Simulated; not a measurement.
# Cr6Pt2, a composed functional: a self-consistent calculation at fixed positions

Program: an electronic-structure code (development build), plane waves with its own PAW datasets. The cell is strained, with displaced atoms. It was generated, and needn't be a real material.

## Input

Lengths are in Å, energies in eV and positions fractional. Keys for the starting density, mixing and convergence are left out.

```yaml
crystal:
  lattice:
    - [4.643241, -0.028572, 0.029857]
    - [-0.028572, 4.764727, -0.00115]
    - [0.029857, -0.00115, 4.678557]
  atoms:
    - { symbol: Cr, position: [0.241574, 0.012616, 0.485204] }
    - { symbol: Cr, position: [0.489036, 0.77123, 0.002973] }
    - { symbol: Cr, position: [0.70786, 0.986492, 0.483222] }
    - { symbol: Cr, position: [0.496623, 0.255424, 0.059276] }
    - { symbol: Cr, position: [0.004959, 0.494617, 0.739444] }
    - { symbol: Cr, position: [0.996925, 0.508332, 0.240871] }
    - { symbol: Pt, position: [0.004556, 0.997166, 0.002488] }
    - { symbol: Pt, position: [0.536933, 0.513037, 0.500959] }
kpoints:
  mp_grid: { grid: [4, 4, 4], shift: [0.0, 0.5, 0.5] }
magnetization:
  spin_polarized: false
scf:
  occupations: { method: gaussian, width: 0.0153 }
  lower_state_search: "off"
hamiltonian:
  pseudopotentials: { kind: paw }
  xc: { exchange: r2scan, correlation: pbe }
basis:
  ecutwfc: 500
```

## Result

- Free energy: -45360.3485 eV per cell, -5670.0436 eV per atom (its zero depends on the PAW datasets)
- Energy extrapolated to zero smearing: -45360.3477 eV per cell
- Valence electrons: 120
- k-points at the start of the run: 32
- Spin: not polarised

Electrons near each atom are the smooth valence density's integral over a sphere (radii in Å: Cr 1.40, Pt 1.40). The spheres may overlap, only waves up to 11 Å⁻¹ are summed, and the values aren't ionic charges.

| Atom | Electrons |
|---|---|
| Cr 1 | 13.83 |
| Cr 2 | 13.78 |
| Cr 3 | 13.96 |
| Cr 4 | 13.84 |
| Cr 5 | 13.71 |
| Cr 6 | 13.82 |
| Pt 7 | 17.40 |
| Pt 8 | 17.51 |

Long-wave Fourier components of the smooth valence density, as the integral over the cell of the density times exp(-iG·r), in electrons:

| h k l | d, Å | Re | Im |
|---|---|---|---|
| 0 1 0 | 4.764 | 1.18 | 1.63 |
| 0 0 1 | 4.678 | -0.78 | -6.97 |
| 1 0 0 | 4.643 | -2.05 | 1.31 |
| 1 -1 0 | 3.345 | 1.59 | -2.67 |
| 0 1 -1 | 3.339 | 7.52 | 2.00 |
| 0 1 1 | 3.337 | 2.30 | -2.31 |
| 1 0 1 | 3.317 | 6.51 | 0.24 |
| 1 1 0 | 3.305 | -1.23 | -4.06 |
| 1 0 -1 | 3.275 | 5.47 | -7.34 |
| 1 -1 1 | 2.734 | -4.84 | 1.30 |
| 1 1 1 | 2.711 | 6.74 | 3.15 |
| 1 -1 -1 | 2.709 | 3.40 | 1.61 |
| 1 1 -1 | 2.688 | -0.06 | 2.66 |
| 0 2 0 | 2.382 | 32.3 | 1.31 |

This state isn't known to be the ground state. Spin polarisation was switched off, and a magnetic state may lie much lower.
